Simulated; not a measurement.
# Se4VHg3, a composed functional: a self-consistent calculation at fixed positions

Program: an electronic-structure code (development build), plane waves with its own PAW datasets. The cell is a known structure type with other elements put in, then strained and with its atoms displaced. It was generated, and needn't be a real material.

## Input

Lengths are in Å, energies in eV and positions fractional. Keys for the starting density, mixing and convergence are left out.

```yaml
crystal:
  lattice:
    - [-3.837675, 3.821497, 3.854196]
    - [3.851135, -3.829055, 3.875214]
    - [3.739515, 3.730895, -3.861754]
  atoms:
    - { symbol: Se, position: [0.375179, 0.328841, 0.341703] }
    - { symbol: Se, position: [0.683157, 0.004331, 0.043901] }
    - { symbol: Se, position: [0.974744, 0.955265, 0.625589] }
    - { symbol: Se, position: [0.964275, 0.670514, 0.995394] }
    - { symbol: V, position: [0.996095, 0.032555, 0.004386] }
    - { symbol: Hg, position: [0.002162, 0.522492, 0.474512] }
    - { symbol: Hg, position: [0.517347, 0.009635, 0.484977] }
    - { symbol: Hg, position: [0.512153, 0.486613, 0.996388] }
kpoints:
  mp_grid: { grid: [4, 4, 4], shift: [0.0, 0.5, 0.5] }
magnetization:
  spin_polarized: false
scf:
  occupations: { method: fermi_dirac }
  lower_state_search: "off"
hamiltonian:
  pseudopotentials: { kind: paw }
  xc: { exchange: b88, correlation: pbe }
basis:
  ecutwfc: 420
```

## Result

- Free energy: -66405.9053 eV per cell, -8300.7382 eV per atom (its zero depends on the PAW datasets)
- Energy extrapolated to zero smearing: -66405.8063 eV per cell
- Valence electrons: 137
- k-points at the start of the run: 32
- Spin: not polarised

Electrons near each atom are the smooth valence density's integral over a sphere (radii in Å: Se 1.40, V 1.40, Hg 1.40). The spheres may overlap, only waves up to 11 Å⁻¹ are summed, and the values aren't ionic charges.

| Atom | Electrons |
|---|---|
| Se 1 | 14.99 |
| Se 2 | 15.10 |
| Se 3 | 14.96 |
| Se 4 | 14.92 |
| V 5 | 12.76 |
| Hg 6 | 18.41 |
| Hg 7 | 18.41 |
| Hg 8 | 18.43 |

Long-wave Fourier components of the smooth valence density, as its integral over the cell times exp(-iG·r), in electrons:

| h k l | d, Å | Re | Im |
|---|---|---|---|
| 0 1 0 | 5.425 | 8.09 | 1.21 |
| 1 -1 0 | 5.423 | 11.2 | -8.18 |
| 0 1 -1 | 5.406 | 7.77 | -0.60 |
| 1 0 -1 | 5.406 | 4.29 | 0.96 |
| 1 0 0 | 5.396 | 5.99 | 11.4 |
| 0 0 1 | 5.284 | 4.24 | -9.40 |
| 1 1 -1 | 3.865 | 24.8 | -11.9 |
| 1 -1 -1 | 3.794 | 27.8 | -1.15 |
| 1 -1 1 | 3.775 | 30.5 | 6.62 |
| 0 2 -1 | 3.153 | -5.87 | -20.9 |
| 2 0 -1 | 3.142 | -12.9 | -16.7 |
| 1 -2 0 | 3.137 | -10.3 | 34.3 |
| 1 -2 1 | 3.128 | -7.69 | 27.0 |
| 2 -1 -1 | 3.128 | -7.24 | -26.5 |

This state isn't known to be the ground state.
